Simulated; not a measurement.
# Tb3N3, a composed functional: a self-consistent calculation at fixed positions

Program: an electronic-structure code (development build), plane waves with its own PAW datasets. The cell is a known structure type with other elements put in, at an estimated volume. It was generated, and needn't be a real material.

## Input

Lengths are in Å, energies in eV and positions fractional. Keys for the starting density, mixing and convergence are left out.

```yaml
crystal:
  lattice:
    - [5.935452, 0.0, 0.0]
    - [-2.967726, 5.140254, 0.0]
    - [0.0, 0.0, 3.325269]
  atoms:
    - { symbol: Tb, position: [0.3333, 0.6667, 0.5] }
    - { symbol: Tb, position: [0.6667, 0.3333, 0.5] }
    - { symbol: Tb, position: [0.0, 0.0, 0.0] }
    - { symbol: "N", position: [0.3928, 0.0, 0.0] }
    - { symbol: "N", position: [0.6072, 0.6072, 0.0] }
    - { symbol: "N", position: [0.0, 0.3928, 0.0] }
kpoints:
  mp_grid: { grid: [4, 4, 5], shift: [0.0, 0.0, 0.5] }
magnetization:
  spin_polarized: false
scf:
  occupations: { method: fermi_dirac }
hamiltonian:
  pseudopotentials: { kind: paw }
  xc: { exchange: r2scan, correlation: pbesol }
basis:
  ecutwfc: 500
```

## Result

- Free energy: -31053.6735 eV per cell, -5175.6123 eV per atom (its zero depends on the PAW datasets)
- Energy extrapolated to zero smearing: -31053.6353 eV per cell
- Valence electrons: 72
- k-points at the start of the run: 42 (the crystal's symmetry wasn't imposed)
- Spin: not polarised

Electrons near each atom are the smooth valence density's integral over a sphere (radii in Å: Tb 1.40, N 1.02). The spheres may overlap, only waves up to 11 Å⁻¹ are summed, and the values aren't ionic charges.

| Atom | Electrons |
|---|---|
| Tb 1 | 16.82 |
| Tb 2 | 16.82 |
| Tb 3 | 16.89 |
| N 4 | 4.82 |
| N 5 | 4.82 |
| N 6 | 4.82 |

Long-wave Fourier components of the smooth valence density, as its integral over the cell times exp(-iG·r), in electrons:

| h k l | d, Å | Re | Im |
|---|---|---|---|
| 0 1 0 | 5.140 | -2.69 | 0.00 |
| 1 0 0 | 5.140 | -2.69 | 0.00 |
| 1 -1 0 | 5.140 | -2.71 | 0.00 |
| 0 0 1 | 3.325 | -0.53 | 0.00 |
| 1 1 0 | 2.968 | 29.7 | -8.00 |
| 1 -2 0 | 2.968 | 29.7 | -8.00 |
| 2 -1 0 | 2.968 | 29.7 | 8.00 |
| 0 1 1 | 2.792 | 20.1 | 0.00 |
| 0 1 -1 | 2.792 | 20.1 | 0.00 |
| 1 0 1 | 2.792 | 20.1 | 0.00 |
| 1 0 -1 | 2.792 | 20.1 | 0.00 |
| 1 -1 1 | 2.792 | 20.1 | 0.00 |
| 1 -1 -1 | 2.792 | 20.1 | 0.00 |
| 0 2 0 | 2.570 | 4.28 | 0.00 |

This state isn't known to be the ground state.
